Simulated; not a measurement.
# B3NaBa4N6, a composed functional: a self-consistent calculation at fixed positions

Program: an electronic-structure code (development build), plane waves with its own PAW datasets. The cell is strained, with displaced atoms. It was generated, and needn't be a real material.

## Input

Lengths are in Å, energies in eV and positions fractional. Keys for the starting density, mixing and convergence are left out.

```yaml
crystal:
  lattice:
    - [-3.872489, 4.022002, 3.993874]
    - [3.86111, -3.959422, 3.919914]
    - [3.907524, 3.994457, -3.931293]
  atoms:
    - { symbol: B, position: [0.986746, 0.48931, 0.487388] }
    - { symbol: B, position: [0.488341, 0.006017, 0.508075] }
    - { symbol: B, position: [0.485771, 0.51593, 0.005861] }
    - { symbol: Na, position: [0.001137, 0.020746, 0.014989] }
    - { symbol: Ba, position: [0.471108, 0.495979, 0.515781] }
    - { symbol: Ba, position: [0.488098, 0.986159, 0.998316] }
    - { symbol: Ba, position: [0.001062, 0.98718, 0.516178] }
    - { symbol: Ba, position: [0.024394, 0.502253, 0.029241] }
    - { symbol: "N", position: [0.979778, 0.33419, 0.296834] }
    - { symbol: "N", position: [0.324916, 0.977682, 0.331974] }
    - { symbol: "N", position: [0.987507, 0.642662, 0.647307] }
    - { symbol: "N", position: [0.67895, 0.998116, 0.662795] }
    - { symbol: "N", position: [0.314006, 0.333274, 0.975595] }
    - { symbol: "N", position: [0.660572, 0.647839, 0.981151] }
kpoints:
  mp_grid: { grid: [3, 3, 3], shift: [0.5, 0.0, 0.5] }
magnetization:
  spin_polarized: false
scf:
  occupations: { method: gaussian, width: 0.033 }
  lower_state_search: "off"
hamiltonian:
  pseudopotentials: { kind: paw }
  xc: { exchange: r2scan, correlation: pbe }
basis:
  ecutwfc: 500
```

## Result

- Free energy: -28138.0032 eV per cell, -2009.8574 eV per atom (its zero depends on the PAW datasets)
- Energy extrapolated to zero smearing: -28138.0032 eV per cell
- Valence electrons: 88
- k-points at the start of the run: 14
- Spin: not polarised

Electrons near each atom are the smooth valence density's integral over a sphere (radii in Å: B 1.15, Na 1.40, Ba 1.40, N 1.02). The spheres may overlap, only waves up to 11 Å⁻¹ are summed, and the values aren't ionic charges.

| Atom | Electrons |
|---|---|
| B 1 | 4.97 |
| B 2 | 4.43 |
| B 3 | 4.60 |
| Na 4 | 8.33 |
| Ba 5 | 7.39 |
| Ba 6 | 7.37 |
| Ba 7 | 7.40 |
| Ba 8 | 7.46 |
| N 9 | 5.17 |
| N 10 | 5.22 |
| N 11 | 5.26 |
| N 12 | 4.99 |
| N 13 | 5.18 |
| N 14 | 5.10 |

Long-wave Fourier components of the smooth valence density, as the integral over the cell of the density times exp(-iG·r), in electrons:

| h k l | d, Å | Re | Im |
|---|---|---|---|
| 1 0 0 | 5.676 | 6.81 | -2.40 |
| 0 0 1 | 5.603 | 6.10 | -0.24 |
| 0 1 -1 | 5.587 | 4.53 | -2.13 |
| 1 -1 0 | 5.554 | 4.74 | 3.14 |
| 1 0 -1 | 5.552 | 6.00 | 2.07 |
| 0 1 0 | 5.535 | 4.46 | 0.05 |
| 1 -1 1 | 4.008 | 4.72 | 6.50 |
| 1 1 -1 | 3.957 | 5.35 | -2.89 |
| 1 -1 -1 | 3.884 | 5.17 | -0.58 |
| 1 0 1 | 3.273 | -5.64 | -3.53 |
| 2 -1 0 | 3.257 | -6.04 | -0.25 |
| 1 1 0 | 3.246 | -5.43 | -1.51 |
| 2 0 -1 | 3.243 | -5.23 | -1.73 |
| 0 1 -2 | 3.242 | -4.51 | 1.23 |

This state isn't known to be the ground state.
